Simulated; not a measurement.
# La3Os2O10, a composed functional: a self-consistent calculation at fixed positions

Program: an electronic-structure code (development build), plane waves with its own PAW datasets. The cell is a slab in vacuum. It was generated, and needn't be a real material.

## Input

Lengths are in Å, energies in eV and positions fractional. Keys for the starting density, mixing and convergence are left out.

```yaml
crystal:
  lattice:
    - [5.512664, 0.0, 0.0]
    - [1.835334, -10.138715, 0.0]
    - [0.0, 0.0, 20.33522177]
  atoms:
    - { symbol: La, position: [0.476163, 0.049468, 0.43239643] }
    - { symbol: La, position: [0.130325, 0.884982, 0.5682175] }
    - { symbol: La, position: [0.703301, 0.658963, 0.47742607] }
    - { symbol: Os, position: [0.018602, 0.231733, 0.57323932] }
    - { symbol: Os, position: [0.827943, 0.307842, 0.46387006] }
    - { symbol: O, position: [0.781509, 0.150201, 0.51681272] }
    - { symbol: O, position: [0.060475, 0.390702, 0.52894181] }
    - { symbol: O, position: [0.284067, 0.106227, 0.54287533] }
    - { symbol: O, position: [0.096441, 0.235539, 0.41799397] }
    - { symbol: O, position: [0.559383, 0.439404, 0.50204336] }
    - { symbol: O, position: [0.872368, 0.882169, 0.45050141] }
    - { symbol: O, position: [0.368255, 0.854953, 0.46642168] }
    - { symbol: O, position: [0.479152, 0.686572, 0.57762658] }
    - { symbol: O, position: [0.133997, 0.650385, 0.46333643] }
    - { symbol: O, position: [0.702725, 0.892458, 0.58200603] }
kpoints:
  mp_grid: { grid: [4, 2, 1], shift: [0.5, 0.0, 0.0] }
magnetization:
  spin_polarized: false
scf:
  occupations: { method: fermi_dirac }
  lower_state_search: "off"
hamiltonian:
  pseudopotentials: { kind: paw }
  xc: { exchange: r2scan, correlation: pbe }
efield:
  axis: 3
  dipole_correction: true
basis:
  ecutwfc: 500
```

## Result

- Free energy: -47256.2368 eV per cell, -3150.4158 eV per atom (its zero depends on the PAW datasets)
- Energy extrapolated to zero smearing: -47255.9570 eV per cell
- Valence electrons: 125
- k-points at the start of the run: 4
- Spin: not polarised

Electrons near each atom are the smooth valence density's integral over a sphere (radii in Å: La 1.40, Os 1.40, O 0.95). The spheres may overlap, only waves up to 11 Å⁻¹ are summed, and the values aren't ionic charges.

| Atom | Electrons |
|---|---|
| La 1 | 8.10 |
| La 2 | 8.08 |
| La 3 | 8.12 |
| Os 4 | 15.06 |
| Os 5 | 15.23 |
| O 6 | 5.62 |
| O 7 | 5.59 |
| O 8 | 5.68 |
| O 9 | 5.71 |
| O 10 | 5.51 |
| O 11 | 5.44 |
| O 12 | 5.61 |
| O 13 | 5.44 |
| O 14 | 5.39 |
| O 15 | 5.43 |

Long-wave Fourier components of the smooth valence density, as its integral over the cell times exp(-iG·r), in electrons:

| h k l | d, Å | Re | Im |
|---|---|---|---|
| 0 0 1 | 20.335 | -116 | 3.82 |
| 0 0 2 | 10.168 | 92.3 | -5.67 |
| 0 1 0 | 10.139 | 13.0 | -14.5 |
| 0 1 1 | 9.073 | -11.7 | 15.7 |
| 0 1 -1 | 9.073 | -9.63 | 11.3 |
| 0 1 2 | 7.179 | 5.63 | -14.7 |
| 0 1 -2 | 7.179 | 3.64 | -6.90 |
| 0 0 3 | 6.778 | -60.1 | 4.50 |
| 0 1 3 | 5.635 | 4.05 | 12.0 |
| 0 1 -3 | 5.635 | 2.39 | 2.47 |
| 1 0 0 | 5.425 | 15.4 | 7.64 |
| 1 0 1 | 5.241 | -11.6 | -4.79 |
| 1 0 -1 | 5.241 | -16.5 | -10.9 |
| 1 1 0 | 5.182 | 2.53 | -30.9 |

This state isn't known to be the ground state.
